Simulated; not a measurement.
# Br3PbCs, B3LYP: a self-consistent calculation at fixed positions

Program: an electronic-structure code (development build), plane waves with its own PAW datasets. The cell matches entry 1533063 of the Crystallography Open Database, at 1.032 times its volume per atom.

## Input

Lengths are in Å, energies in eV and positions fractional. Keys for the starting density, mixing and convergence are left out.

```yaml
crystal:
  lattice:
    - [5.93284925, 0.0, 0.0]
    - [0.0, 5.93284925, 0.0]
    - [0.0, 0.0, 5.93284925]
  atoms:
    - { symbol: Br, position: [0.0, 0.5, 0.5] }
    - { symbol: Br, position: [0.5, 0.0, 0.5] }
    - { symbol: Br, position: [0.5, 0.5, 0.0] }
    - { symbol: Pb, position: [0.5, 0.5, 0.5] }
    - { symbol: Cs, position: [0.0, 0.0, 0.0] }
kpoints:
  mp_grid: { grid: [2, 2, 2], shift: [0, 0, 0] }
magnetization:
  spin_polarized: false
scf:
  occupations: { method: fermi_dirac }
hamiltonian:
  pseudopotentials: { kind: paw }
  xc: b3lyp
basis:
  ecutwfc: 420
```

## Result

The hybrid ran on the mesh above. Its free energy and density were then corrected to a 3×3×3 mesh, by adding the change that a BLYP run showed between the two meshes.

- Free energy: -25997.3138 eV per cell, -5199.4628 eV per atom (its zero depends on the PAW datasets)
- Valence electrons: 44
- k-points at the start of the run: 4
- Spin: not polarised

Electrons near each atom are the smooth valence density's integral over a sphere (radii in Å: Br 1.40, Pb 1.40, Cs 1.40). The spheres may overlap, only waves up to 11 Å⁻¹ are summed, and the values aren't ionic charges.

| Atom | Electrons |
|---|---|
| Br 1 | 6.10 |
| Br 2 | 6.10 |
| Br 3 | 6.10 |
| Pb 4 | 11.81 |
| Cs 5 | 6.65 |

Long-wave Fourier components of the smooth valence density, as its integral over the cell times exp(-iG·r), in electrons:

| h k l | d, Å | Re | Im |
|---|---|---|---|
| 0 0 1 | 5.933 | -10.7 | 0.00 |
| 0 1 0 | 5.933 | -10.7 | 0.00 |
| 1 0 0 | 5.933 | -10.7 | 0.00 |
| 0 1 1 | 4.195 | 9.95 | 0.00 |
| 0 1 -1 | 4.195 | 9.95 | 0.00 |
| 1 0 1 | 4.195 | 9.95 | 0.00 |
| 1 0 -1 | 4.195 | 9.95 | 0.00 |
| 1 1 0 | 4.195 | 9.95 | 0.00 |
| 1 -1 0 | 4.195 | 9.95 | 0.00 |
| 1 1 1 | 3.425 | 6.19 | 0.00 |
| 1 1 -1 | 3.425 | 6.19 | 0.00 |
| 1 -1 1 | 3.425 | 6.19 | 0.00 |
| 1 -1 -1 | 3.425 | 6.19 | 0.00 |
| 0 0 2 | 2.966 | 18.8 | 0.00 |

This state isn't known to be the ground state.
